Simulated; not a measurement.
# RbVO3, a composed functional: a self-consistent calculation at fixed positions

Program: an electronic-structure code (development build), plane waves with its own PAW datasets. The cell is a known structure type with other elements put in, at an estimated volume. It was generated, and needn't be a real material.

## Input

Lengths are in Å, energies in eV and positions fractional. Keys for the starting density, mixing and convergence are left out.

```yaml
crystal:
  lattice:
    - [3.940285, 0.0, 0.0]
    - [0.0, 3.940285, 0.0]
    - [0.0, 0.0, 4.241512]
  atoms:
    - { symbol: Rb, position: [0.0, 0.0, 0.0], spin: 0.0 }
    - { symbol: V, position: [0.5, 0.5, 0.5251], spin: 2.0 }
    - { symbol: O, position: [0.5, 0.5, 0.9509], spin: 0.0 }
    - { symbol: O, position: [0.5, 0.0, 0.4742], spin: 0.0 }
    - { symbol: O, position: [0.0, 0.5, 0.4742], spin: 0.0 }
kpoints:
  mp_grid: { grid: [3, 3, 3], shift: [0, 0, 0] }
magnetization:
  spin_polarized: true
scf:
  occupations: { method: fermi_dirac }
hamiltonian:
  pseudopotentials: { kind: paw }
  xc:
    exchange: pbe
    correlation: pbe
    exx: [{ coeff: 0.277, omega: 0.686 }, { coeff: 0.116 }]
basis:
  ecutwfc: 420
```

## Result

The hybrid ran on the mesh above. Its free energy and density were then corrected to a 5×5×4 mesh, by adding the change that a PBE run showed between the two meshes.

- Free energy: -7884.3883 eV per cell, -1576.8777 eV per atom (its zero depends on the PAW datasets)
- Valence electrons: 40
- k-points at the start of the run: 6
- Spin: collinear, with every site's spin moment under 0.01 μB

Electrons near each atom are the smooth valence density's integral over a sphere (radii in Å: Rb 1.40, V 1.40, O 0.95). The spheres may overlap, only waves up to 11 Å⁻¹ are summed, and the values aren't ionic charges.

| Atom | Electrons |
|---|---|
| Rb 1 | 7.57 |
| V 2 | 12.79 |
| O 3 | 5.61 |
| O 4 | 5.64 |
| O 5 | 5.64 |

Long-wave Fourier components of the smooth valence density, as the integral over the cell of the density times exp(-iG·r), in electrons:

| h k l | d, Å | Re | Im |
|---|---|---|---|
| 0 0 1 | 4.242 | -9.14 | 1.50 |
| 0 1 0 | 3.940 | -8.91 | 0.00 |
| 1 0 0 | 3.940 | -8.91 | 0.00 |
| 0 1 1 | 2.887 | 7.51 | -2.63 |
| 0 1 -1 | 2.887 | 7.51 | 2.63 |
| 1 0 1 | 2.887 | 7.51 | -2.63 |
| 1 0 -1 | 2.887 | 7.51 | 2.63 |
| 1 1 0 | 2.786 | 7.05 | 0.00 |
| 1 -1 0 | 2.786 | 7.05 | 0.00 |
| 1 1 1 | 2.329 | 6.86 | 3.36 |
| 1 1 -1 | 2.329 | 6.86 | -3.36 |
| 1 -1 1 | 2.329 | 6.86 | 3.36 |
| 1 -1 -1 | 2.329 | 6.86 | -3.36 |
| 0 0 2 | 2.121 | 16.6 | 2.13 |

This state isn't known to be the ground state. A hybrid can settle in a wrong state on a partly filled d or f shell, so these values are doubtful.
